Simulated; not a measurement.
# Fe4As8, r2SCAN: a self-consistent calculation at fixed positions

Program: an electronic-structure code (development build), plane waves with its own PAW datasets. The cell is a slab in vacuum. It was generated, and needn't be a real material.

## Input

Lengths are in Å, energies in eV and positions fractional. Keys for the starting density, mixing and convergence are left out.

```yaml
crystal:
  lattice:
    - [5.849106, 0.0, 0.0]
    - [-0.545548, -5.932955, 0.0]
    - [0.0, 0.0, 18.022253]
  atoms:
    - { symbol: Fe, position: [0.999358, 0.976035, 0.248798] }
    - { symbol: Fe, position: [0.012215, 0.472379, 0.079235] }
    - { symbol: Fe, position: [0.499212, 0.509951, 0.250189] }
    - { symbol: Fe, position: [0.511909, 0.987487, 0.081011] }
    - { symbol: As, position: [0.403328, 0.378741, 0.040433] }
    - { symbol: As, position: [0.658876, 0.110268, 0.212167] }
    - { symbol: As, position: [0.130802, 0.900216, 0.120371] }
    - { symbol: As, position: [0.915573, 0.563794, 0.290198] }
    - { symbol: As, position: [0.585396, 0.60016, 0.138793] }
    - { symbol: As, position: [0.394123, 0.868539, 0.295713] }
    - { symbol: As, position: [0.8865, 0.097567, 0.04374] }
    - { symbol: As, position: [0.129197, 0.359962, 0.207256] }
kpoints:
  mp_grid: { grid: [3, 3, 1], shift: [0.0, 0.0, 0.0] }
magnetization:
  spin_polarized: false
scf:
  occupations: { method: fermi_dirac, width: 0.1308 }
  lower_state_search: "off"
hamiltonian:
  pseudopotentials: { kind: paw }
  xc: r2scan
basis:
  ecutwfc: 500
```

## Result

- Free energy: -56850.7581 eV per cell, -4737.5632 eV per atom (its zero depends on the PAW datasets)
- Energy extrapolated to zero smearing: -56850.2663 eV per cell
- Valence electrons: 184
- k-points at the start of the run: 5
- Spin: not polarised

Electrons near each atom are the smooth valence density's integral over a sphere (radii in Å: Fe 1.40, As 1.40). The spheres may overlap, only waves up to 11 Å⁻¹ are summed, and the values aren't ionic charges.

| Atom | Electrons |
|---|---|
| Fe 1 | 15.66 |
| Fe 2 | 15.46 |
| Fe 3 | 15.92 |
| Fe 4 | 15.66 |
| As 5 | 13.97 |
| As 6 | 14.06 |
| As 7 | 14.15 |
| As 8 | 14.00 |
| As 9 | 14.23 |
| As 10 | 13.94 |
| As 11 | 14.15 |
| As 12 | 14.21 |

Long-wave Fourier components of the smooth valence density, as its integral over the cell times exp(-iG·r), in electrons:

| h k l | d, Å | Re | Im |
|---|---|---|---|
| 0 0 1 | 18.022 | 76.2 | -133 |
| 0 0 2 | 9.011 | -40.6 | -67.8 |
| 0 0 3 | 6.007 | 0.77 | 1.84 |
| 0 1 0 | 5.933 | -0.14 | -3.29 |
| 1 0 0 | 5.824 | -0.33 | -1.86 |
| 0 1 1 | 5.635 | 8.61 | -13.8 |
| 0 1 -1 | 5.635 | -2.70 | -17.1 |
| 1 0 1 | 5.542 | -1.51 | -1.18 |
| 1 0 -1 | 5.542 | 0.22 | -0.81 |
| 0 1 2 | 4.955 | -6.12 | -18.2 |
| 0 1 -2 | 4.955 | 15.0 | -12.1 |
| 1 0 2 | 4.892 | -1.66 | -0.88 |
| 1 0 -2 | 4.892 | -0.09 | -2.15 |
| 0 0 4 | 4.506 | 28.2 | -43.4 |

This state isn't known to be the ground state.
